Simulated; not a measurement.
# Au2Zn4Cu2, a composed functional: a self-consistent calculation at fixed positions

Program: an electronic-structure code (development build), plane waves with its own PAW datasets. The cell is strained, with displaced atoms. It was generated, and needn't be a real material.

## Input

Lengths are in Å, energies in eV and positions fractional. Keys for the starting density, mixing and convergence are left out.

```yaml
crystal:
  lattice:
    - [-3.19148, 6.209452, 3.156754]
    - [2.992277, -0.04815, 3.053852]
    - [2.97676, 3.013682, -0.032633]
  atoms:
    - { symbol: Au, position: [0.006716, 0.990742, 0.009839] }
    - { symbol: Au, position: [0.500211, 0.481756, 0.01563] }
    - { symbol: Zn, position: [0.114349, 0.385184, 0.253033] }
    - { symbol: Zn, position: [0.613541, 0.861184, 0.268695] }
    - { symbol: Zn, position: [0.37711, 0.142841, 0.729505] }
    - { symbol: Zn, position: [0.86686, 0.653369, 0.706252] }
    - { symbol: Cu, position: [0.247462, 0.767117, 0.497001] }
    - { symbol: Cu, position: [0.760763, 0.236888, 0.512046] }
kpoints:
  mp_grid: { grid: [3, 5, 5], shift: [0.5, 0.0, 0.0] }
magnetization:
  spin_polarized: false
scf:
  occupations: { method: fermi_dirac }
  lower_state_search: "off"
hamiltonian:
  pseudopotentials: { kind: paw }
  xc: { exchange: { rpw86: 0.59, slater: 0.41 }, correlation: pbe }
basis:
  ecutwfc: 420
```

## Result

- Free energy: -52456.5868 eV per cell, -6557.0733 eV per atom (its zero depends on the PAW datasets)
- Energy extrapolated to zero smearing: -52456.5612 eV per cell
- Valence electrons: 124
- k-points at the start of the run: 38
- Spin: not polarised

Electrons near each atom are the smooth valence density's integral over a sphere (radii in Å: Au 1.40, Zn 1.40, Cu 1.40). The spheres may overlap, only waves up to 11 Å⁻¹ are summed, and the values aren't ionic charges.

| Atom | Electrons |
|---|---|
| Au 1 | 17.98 |
| Au 2 | 18.01 |
| Zn 3 | 11.50 |
| Zn 4 | 11.43 |
| Zn 5 | 11.45 |
| Zn 6 | 11.47 |
| Cu 7 | 18.50 |
| Cu 8 | 18.53 |

Long-wave Fourier components of the smooth valence density, as its integral over the cell times exp(-iG·r), in electrons:

| h k l | d, Å | Re | Im |
|---|---|---|---|
| 1 0 0 | 7.251 | 0.94 | -0.29 |
| 0 1 0 | 3.702 | 2.56 | 0.55 |
| 1 0 1 | 3.667 | -3.24 | -2.18 |
| 2 0 0 | 3.626 | -2.45 | 0.58 |
| 0 1 1 | 3.607 | -0.58 | -0.38 |
| 1 -1 0 | 3.546 | -2.50 | -2.26 |
| 0 0 1 | 3.521 | -9.55 | -1.59 |
| 1 1 1 | 3.471 | -3.51 | 1.76 |
| 1 1 0 | 3.095 | 19.4 | 1.20 |
| 2 0 1 | 3.070 | 19.3 | -10.6 |
| 1 -1 -1 | 3.032 | 19.0 | -1.72 |
| 2 -1 0 | 2.838 | -5.09 | 1.94 |
| 1 0 -1 | 2.828 | 0.33 | -1.73 |
| 2 1 1 | 2.804 | 0.41 | -0.05 |

This state isn't known to be the ground state.
